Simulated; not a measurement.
# C4OGeH10, r2SCAN: a self-consistent calculation at fixed positions

Program: an electronic-structure code (development build), plane waves with its own PAW datasets. The system is an isolated atom, molecule or cluster in a periodic box.

## Input

Lengths are in Å, energies in eV and positions fractional. Keys for the starting density, mixing and convergence are left out.

```yaml
crystal:
  lattice:
    - [14.422484, 0.0, 0.0]
    - [0.0, 16.248167, 0.0]
    - [0.0, 0.0, 14.151282]
  atoms:
    - { symbol: C, position: [0.498580725, 0.359336714, 0.422192017] }
    - { symbol: C, position: [0.501259626, 0.416685295, 0.498230689] }
    - { symbol: C, position: [0.414289731, 0.460398945, 0.527993966] }
    - { symbol: O, position: [0.387702841, 0.50901779, 0.451674134] }
    - { symbol: Ge, position: [0.456797029, 0.600073994, 0.446303114] }
    - { symbol: C, position: [0.597384832, 0.423024616, 0.547434463] }
    - { symbol: H, position: [0.429548821, 0.355321359, 0.382826143] }
    - { symbol: H, position: [0.551834845, 0.324213321, 0.399395664] }
    - { symbol: H, position: [0.365254153, 0.420881654, 0.557318669] }
    - { symbol: H, position: [0.444966126, 0.49973602, 0.581384105] }
    - { symbol: H, position: [0.537987998, 0.586984329, 0.372254051] }
    - { symbol: H, position: [0.501782901, 0.622741178, 0.531590891] }
    - { symbol: H, position: [0.404538055, 0.675786679, 0.405570158] }
    - { symbol: H, position: [0.581800505, 0.42335541, 0.627745949] }
    - { symbol: H, position: [0.630462026, 0.47298138, 0.527920154] }
    - { symbol: H, position: [0.634745847, 0.359276671, 0.533474066] }
kpoints:
  mp_grid: { grid: [1, 1, 1], shift: [0.0, 0.0, 0.0] }
magnetization:
  spin_polarized: false
scf:
  occupations: { method: fermi_dirac }
  lower_state_search: "off"
hamiltonian:
  pseudopotentials: { kind: paw }
  xc: r2scan
basis:
  ecutwfc: 500
```

## Result

- Free energy: -6035.0452 eV per cell, -377.1903 eV per atom (its zero depends on the PAW datasets)
- Energy extrapolated to zero smearing: -6035.0452 eV per cell
- Valence electrons: 46
- k-points at the start of the run: 1
- Spin: not polarised

Electrons near each atom are the smooth valence density's integral over a sphere (radii in Å: C 1.06, O 0.95, Ge 1.40, H 0.66). The spheres may overlap, only waves up to 11 Å⁻¹ are summed, and the values aren't ionic charges.

| Atom | Electrons |
|---|---|
| C 1 | 4.45 |
| C 2 | 4.47 |
| C 3 | 4.96 |
| O 4 | 5.92 |
| Ge 5 | 13.89 |
| C 6 | 4.55 |
| H 7 | 0.81 |
| H 8 | 0.98 |
| H 9 | 0.94 |
| H 10 | 0.92 |
| H 11 | 0.68 |
| H 12 | 0.77 |
| H 13 | 0.68 |
| H 14 | 0.80 |
| H 15 | 1.03 |
| H 16 | 0.77 |

Long-wave Fourier components of the smooth valence density, as its integral over the cell times exp(-iG·r), in electrons:

| h k l | d, Å | Re | Im |
|---|---|---|---|
| 0 1 0 | 16.248 | -37.6 | -0.81 |
| 1 0 0 | 14.422 | -40.4 | -6.88 |
| 0 0 1 | 14.151 | -41.8 | -6.86 |
| 1 1 0 | 10.786 | 36.5 | 6.47 |
| 1 -1 0 | 10.786 | 29.0 | 6.01 |
| 0 1 1 | 10.671 | 36.7 | 5.25 |
| 0 1 -1 | 10.671 | 32.0 | -4.12 |
| 1 0 1 | 10.101 | 33.5 | 13.0 |
| 1 0 -1 | 10.101 | 39.8 | -0.11 |
| 1 1 1 | 8.578 | -32.6 | -10.9 |
| 1 1 -1 | 8.578 | -34.0 | -0.96 |
| 1 -1 1 | 8.578 | -22.0 | -9.89 |
| 1 -1 -1 | 8.578 | -30.9 | -1.86 |
| 0 2 0 | 8.124 | 18.1 | 0.49 |

This state isn't known to be the ground state.
